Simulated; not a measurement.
# S4Au2TaSn, PBE: a self-consistent calculation at fixed positions

Program: an electronic-structure code (development build), plane waves with its own PAW datasets. The cell is a crystal's, with a point defect. It was generated, and needn't be a real material.

## Input

Lengths are in Å, energies in eV and positions fractional. Keys for the starting density, mixing and convergence are left out.

```yaml
crystal:
  lattice:
    - [1.672266, 2.902975, -0.021189]
    - [-1.736867, 2.940272, 0.009209]
    - [-0.141946, -0.032296, 15.234448]
  atoms:
    - { symbol: S, position: [0.028389, 0.912992, 0.162003] }
    - { symbol: S, position: [0.000533, 0.007478, 0.654862] }
    - { symbol: S, position: [0.031343, 0.997832, 0.338275] }
    - { symbol: S, position: [0.038231, 0.011172, 0.840299] }
    - { symbol: Au, position: [0.003685, 0.01073, 0.501745] }
    - { symbol: Au, position: [0.010301, 0.991613, 0.000389] }
    - { symbol: Ta, position: [0.33682, 0.395769, 0.260359] }
    - { symbol: Sn, position: [0.633324, 0.670598, 0.736583] }
kpoints:
  mp_grid: { grid: [6, 6, 2], shift: [0.0, 0.5, 0.5] }
magnetization:
  spin_polarized: false
scf:
  occupations: { method: fermi_dirac }
  lower_state_search: "off"
hamiltonian:
  pseudopotentials: { kind: paw }
  xc: pbe
basis:
  ecutwfc: 420
```

## Result

- Free energy: -45861.6079 eV per cell, -5732.7010 eV per atom (its zero depends on the PAW datasets)
- Energy extrapolated to zero smearing: -45861.5673 eV per cell
- Valence electrons: 89
- k-points at the start of the run: 36
- Spin: not polarised

Electrons near each atom are the smooth valence density's integral over a sphere (radii in Å: S 1.32, Au 1.40, Ta 1.40, Sn 1.40). The spheres may overlap, only waves up to 11 Å⁻¹ are summed, and the values aren't ionic charges.

| Atom | Electrons |
|---|---|
| S 1 | 5.71 |
| S 2 | 5.88 |
| S 3 | 5.95 |
| S 4 | 5.54 |
| Au 5 | 17.78 |
| Au 6 | 17.70 |
| Ta 7 | 11.92 |
| Sn 8 | 12.86 |

Long-wave Fourier components of the smooth valence density, as its integral over the cell times exp(-iG·r), in electrons:

| h k l | d, Å | Re | Im |
|---|---|---|---|
| 0 0 1 | 15.232 | -2.10 | 0.95 |
| 0 0 2 | 7.616 | 2.42 | -1.15 |
| 0 0 3 | 5.077 | 4.55 | 0.17 |
| 0 0 4 | 3.808 | 35.8 | -0.06 |
| 0 0 5 | 3.046 | -5.03 | 1.45 |
| 0 1 0 | 2.973 | 24.0 | 4.07 |
| 0 1 1 | 2.925 | -9.05 | 3.35 |
| 1 1 0 | 2.921 | 29.1 | -2.74 |
| 1 0 0 | 2.916 | 24.0 | -2.13 |
| 0 1 -1 | 2.910 | 9.76 | 0.00 |
| 1 0 -1 | 2.873 | 12.0 | 0.99 |
| 1 1 -1 | 2.871 | -14.6 | 3.25 |
| 1 1 1 | 2.866 | 14.8 | -0.36 |
| 1 0 1 | 2.854 | -10.9 | -2.74 |

This state isn't known to be the ground state.
